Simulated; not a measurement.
# BiRb2NaO6, a composed functional: a self-consistent calculation at fixed positions

Program: an electronic-structure code (development build), plane waves with its own PAW datasets. The cell is a known structure type with other elements put in, at an estimated volume, with no exact symmetry. It was generated, and needn't be a real material.

## Input

Lengths are in Å, energies in eV and positions fractional. Keys for the starting density, mixing and convergence are left out.

```yaml
crystal:
  lattice:
    - [0.11250709, 4.36106297, 4.38670312]
    - [4.56995557, -0.00775426, 4.50696447]
    - [4.49518285, 4.40655261, 0.06701745]
  atoms:
    - { symbol: Bi, position: [0.99338, 0.988431, 0.005508] }
    - { symbol: Rb, position: [0.236988, 0.253767, 0.232504] }
    - { symbol: Rb, position: [0.73022, 0.761609, 0.757965] }
    - { symbol: Na, position: [0.503164, 0.485161, 0.505253] }
    - { symbol: O, position: [0.754554, 0.253586, 0.240434] }
    - { symbol: O, position: [0.24089, 0.771316, 0.21425] }
    - { symbol: O, position: [0.263696, 0.757649, 0.768675] }
    - { symbol: O, position: [0.776514, 0.245624, 0.772148] }
    - { symbol: O, position: [0.228651, 0.273216, 0.740292] }
    - { symbol: O, position: [0.732126, 0.774449, 0.254769] }
kpoints:
  mp_grid: { grid: [4, 4, 4], shift: [0.0, 0.5, 0.0] }
magnetization:
  spin_polarized: false
scf:
  occupations: { method: fermi_dirac, width: 0.0254 }
  lower_state_search: "off"
hamiltonian:
  pseudopotentials: { kind: paw }
  xc:
    exchange: { pbe: { weight: 1.0, kappa: 0.831, mu: 0.2517 } }
    correlation: pbesol
basis:
  ecutwfc: 420
```

## Result

- Free energy: -23966.0927 eV per cell, -2396.6093 eV per atom (its zero depends on the PAW datasets)
- Energy extrapolated to zero smearing: -23966.0739 eV per cell
- Valence electrons: 78
- k-points at the start of the run: 32
- Spin: not polarised

Electrons near each atom are the smooth valence density's integral over a sphere (radii in Å: Bi 1.40, Rb 1.40, Na 1.40, O 0.95). The spheres may overlap, only waves up to 11 Å⁻¹ are summed, and the values aren't ionic charges.

| Atom | Electrons |
|---|---|
| Bi 1 | 13.20 |
| Rb 2 | 7.47 |
| Rb 3 | 7.47 |
| Na 4 | 8.53 |
| O 5 | 5.40 |
| O 6 | 5.50 |
| O 7 | 5.46 |
| O 8 | 5.51 |
| O 9 | 5.38 |
| O 10 | 5.47 |

Long-wave Fourier components of the smooth valence density, as its integral over the cell times exp(-iG·r), in electrons:

| h k l | d, Å | Re | Im |
|---|---|---|---|
| 0 1 0 | 5.187 | 4.95 | 0.06 |
| 1 1 1 | 5.174 | 6.86 | 0.19 |
| 0 0 1 | 5.073 | 6.99 | -0.07 |
| 1 0 0 | 5.003 | 4.16 | 0.57 |
| 0 1 1 | 4.473 | 16.6 | 0.21 |
| 1 1 0 | 4.410 | 16.4 | -0.77 |
| 1 0 1 | 4.387 | 16.9 | -1.23 |
| 1 2 1 | 3.209 | 15.0 | 4.33 |
| 1 1 2 | 3.146 | 15.4 | 2.99 |
| 0 1 -1 | 3.130 | 14.9 | 3.33 |
| 1 -1 0 | 3.118 | 14.2 | 2.98 |
| 2 1 1 | 3.091 | 14.5 | 1.14 |
| 1 0 -1 | 3.076 | 14.2 | -0.27 |
| 1 2 2 | 2.724 | 3.56 | 0.28 |

This state isn't known to be the ground state.
